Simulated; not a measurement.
# Sn2Zr2F11, a composed functional: a self-consistent calculation at fixed positions

Program: an electronic-structure code (development build), plane waves with its own PAW datasets. The cell is a crystal's, with a point defect. It was generated, and needn't be a real material.

## Input

Lengths are in Å, energies in eV and positions fractional. Keys for the starting density, mixing and convergence are left out.

```yaml
crystal:
  lattice:
    - [6.48419, -0.034814, -0.093668]
    - [-0.027644, 5.303524, -0.003678]
    - [-2.90577, 0.010649, 6.483729]
  atoms:
    - { symbol: Sn, position: [0.749823, 0.034865, 0.257823] }
    - { symbol: Sn, position: [0.243879, 0.970693, 0.747227] }
    - { symbol: Zr, position: [0.741412, 0.480175, 0.740171] }
    - { symbol: Zr, position: [0.254313, 0.526123, 0.256852] }
    - { symbol: F, position: [0.691301, 0.208079, 0.924381] }
    - { symbol: F, position: [0.822945, 0.206004, 0.581708] }
    - { symbol: F, position: [0.334365, 0.792483, 0.095433] }
    - { symbol: F, position: [0.183686, 0.790985, 0.422597] }
    - { symbol: F, position: [0.581877, 0.679297, 0.472355] }
    - { symbol: F, position: [0.077815, 0.3101, 0.963234] }
    - { symbol: F, position: [0.415584, 0.309667, 0.533142] }
    - { symbol: F, position: [0.505815, 0.689454, 0.800987] }
    - { symbol: F, position: [0.988833, 0.689768, 0.69495] }
    - { symbol: F, position: [0.485739, 0.327423, 0.184559] }
    - { symbol: F, position: [0.016496, 0.31728, 0.307035] }
kpoints:
  mp_grid: { grid: [3, 4, 3], shift: [0.5, 0.5, 0.5] }
magnetization:
  spin_polarized: false
scf:
  occupations: { method: gaussian, width: 0.159 }
  lower_state_search: "off"
hamiltonian:
  pseudopotentials: { kind: paw }
  xc: { exchange: r2scan, correlation: pbe }
basis:
  ecutwfc: 500
```

## Result

- Free energy: -29389.0682 eV per cell, -1959.2712 eV per atom (its zero depends on the PAW datasets)
- Energy extrapolated to zero smearing: -29389.0258 eV per cell
- Valence electrons: 129
- k-points at the start of the run: 18
- Spin: not polarised

Electrons near each atom are the smooth valence density's integral over a sphere (radii in Å: Sn 1.40, Zr 1.40, F 0.96). The spheres may overlap, only waves up to 11 Å⁻¹ are summed, and the values aren't ionic charges.

| Atom | Electrons |
|---|---|
| Sn 1 | 11.91 |
| Sn 2 | 11.95 |
| Zr 3 | 10.17 |
| Zr 4 | 10.23 |
| F 5 | 6.77 |
| F 6 | 6.78 |
| F 7 | 6.78 |
| F 8 | 6.79 |
| F 9 | 6.82 |
| F 10 | 6.76 |
| F 11 | 6.80 |
| F 12 | 6.79 |
| F 13 | 6.80 |
| F 14 | 6.78 |
| F 15 | 6.80 |

Long-wave Fourier components of the smooth valence density, as its integral over the cell times exp(-iG·r), in electrons:

| h k l | d, Å | Re | Im |
|---|---|---|---|
| 0 0 1 | 6.441 | -8.45 | 1.44 |
| 1 0 0 | 5.879 | -6.10 | -3.42 |
| 1 0 -1 | 5.703 | 5.09 | -4.72 |
| 0 1 0 | 5.303 | -7.14 | -5.91 |
| 0 1 -1 | 4.097 | 9.82 | -6.37 |
| 0 1 1 | 4.091 | -4.92 | -6.10 |
| 1 -1 0 | 3.958 | -13.7 | 7.32 |
| 1 1 0 | 3.918 | 20.6 | -4.81 |
| 1 -1 -1 | 3.900 | -39.2 | 4.85 |
| 1 1 -1 | 3.867 | -31.6 | -2.69 |
| 1 0 1 | 3.643 | -7.62 | -0.38 |
| 1 0 -2 | 3.519 | -3.63 | -5.32 |
| 2 0 -1 | 3.240 | -1.51 | -4.60 |
| 0 0 2 | 3.220 | -19.1 | 0.97 |

This state isn't known to be the ground state.
